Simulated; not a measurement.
# Tm2Ga6, r2SCAN +U: a self-consistent calculation at fixed positions

Program: an electronic-structure code (development build), plane waves with its own PAW datasets. The cell matches entry 4001870 of the Crystallography Open Database, at 0.980 times its volume per atom.

## Input

Lengths are in Å, energies in eV and positions fractional. Keys for the starting density, mixing and convergence are left out.

```yaml
crystal:
  lattice:
    - [4.17425225, 0.0, 4.17425225]
    - [0.0, 4.17425225, 0.0]
    - [4.17425225, 0.0, -4.17425225]
  atoms:
    - { symbol: Tm, position: [0.0, 0.0, 0.0], spin: 2.0 }
    - { symbol: Tm, position: [0.5, 0.0, 0.5], spin: 2.0 }
    - { symbol: Ga, position: [0.25, 0.5, 0.75], spin: 0.0 }
    - { symbol: Ga, position: [0.75, 0.5, 0.25], spin: 0.0 }
    - { symbol: Ga, position: [0.0, 0.0, 0.5], spin: 0.0 }
    - { symbol: Ga, position: [0.5, 0.0, 0.0], spin: 0.0 }
    - { symbol: Ga, position: [0.25, 0.5, 0.25], spin: 0.0 }
    - { symbol: Ga, position: [0.75, 0.5, 0.75], spin: 0.0 }
kpoints:
  mp_grid: { grid: [3, 4, 3], shift: [0.5, 0.0, 0.5] }
magnetization:
  spin_polarized: true
scf:
  occupations: { method: cold, width: 0.0279 }
hamiltonian:
  pseudopotentials: { kind: paw }
  xc: r2scan
  hubbard:
    projectors: all-electron-ortho-atomic
    sites: [{ species: Tm, l: f, u_eff: 5.98 }]
basis:
  ecutwfc: 500
```

## Result

- Free energy: -48590.5837 eV per cell, -6073.8230 eV per atom (its zero depends on the PAW datasets)
- Energy extrapolated to zero smearing: -48590.5839 eV per cell
- Valence electrons: 124
- k-points at the start of the run: 19 (the crystal's symmetry wasn't imposed)
- Spin: collinear
- Total spin moment of the cell: about 4.2 μB

Electrons near each atom are the smooth valence density's integral over a sphere (radii in Å: Tm 1.40, Ga 1.40). The spheres may overlap, only waves up to 11 Å⁻¹ are summed, and the values aren't ionic charges. The spin moments are the program's own, from other spheres that don't overlap.

| Atom | Electrons | Spin moment, μB |
|---|---|---|
| Tm 1 | 20.85 | 2.03 |
| Tm 2 | 20.85 | 2.03 |
| Ga 3 | 12.05 | 0.01 |
| Ga 4 | 12.05 | 0.01 |
| Ga 5 | 12.06 | 0.02 |
| Ga 6 | 12.06 | 0.02 |
| Ga 7 | 12.05 | 0.01 |
| Ga 8 | 12.05 | 0.01 |

Long-wave Fourier components of the smooth valence density, as its integral over the cell times exp(-iG·r), in electrons:

| h k l | d, Å | Re | Im |
|---|---|---|---|
| 0 1 0 | 4.174 | 15.6 | 0.00 |
| 1 0 1 | 4.174 | 15.5 | 0.00 |
| 1 0 -1 | 4.174 | 15.5 | 0.00 |
| 0 0 2 | 2.952 | 12.6 | 0.00 |
| 1 1 1 | 2.952 | 12.7 | 0.00 |
| 1 1 -1 | 2.952 | 12.6 | 0.00 |
| 1 -1 1 | 2.952 | 12.7 | 0.00 |
| 1 -1 -1 | 2.952 | 12.6 | 0.00 |
| 2 0 0 | 2.952 | 12.6 | 0.00 |
| 0 1 2 | 2.410 | 74.3 | 0.00 |
| 0 1 -2 | 2.410 | 74.3 | 0.00 |
| 2 1 0 | 2.410 | 74.3 | 0.00 |
| 2 -1 0 | 2.410 | 74.3 | 0.00 |
| 0 2 0 | 2.087 | 66.6 | 0.00 |

This state isn't known to be the ground state. An open f shell has many self-consistent states, and a run often ends in a higher one.
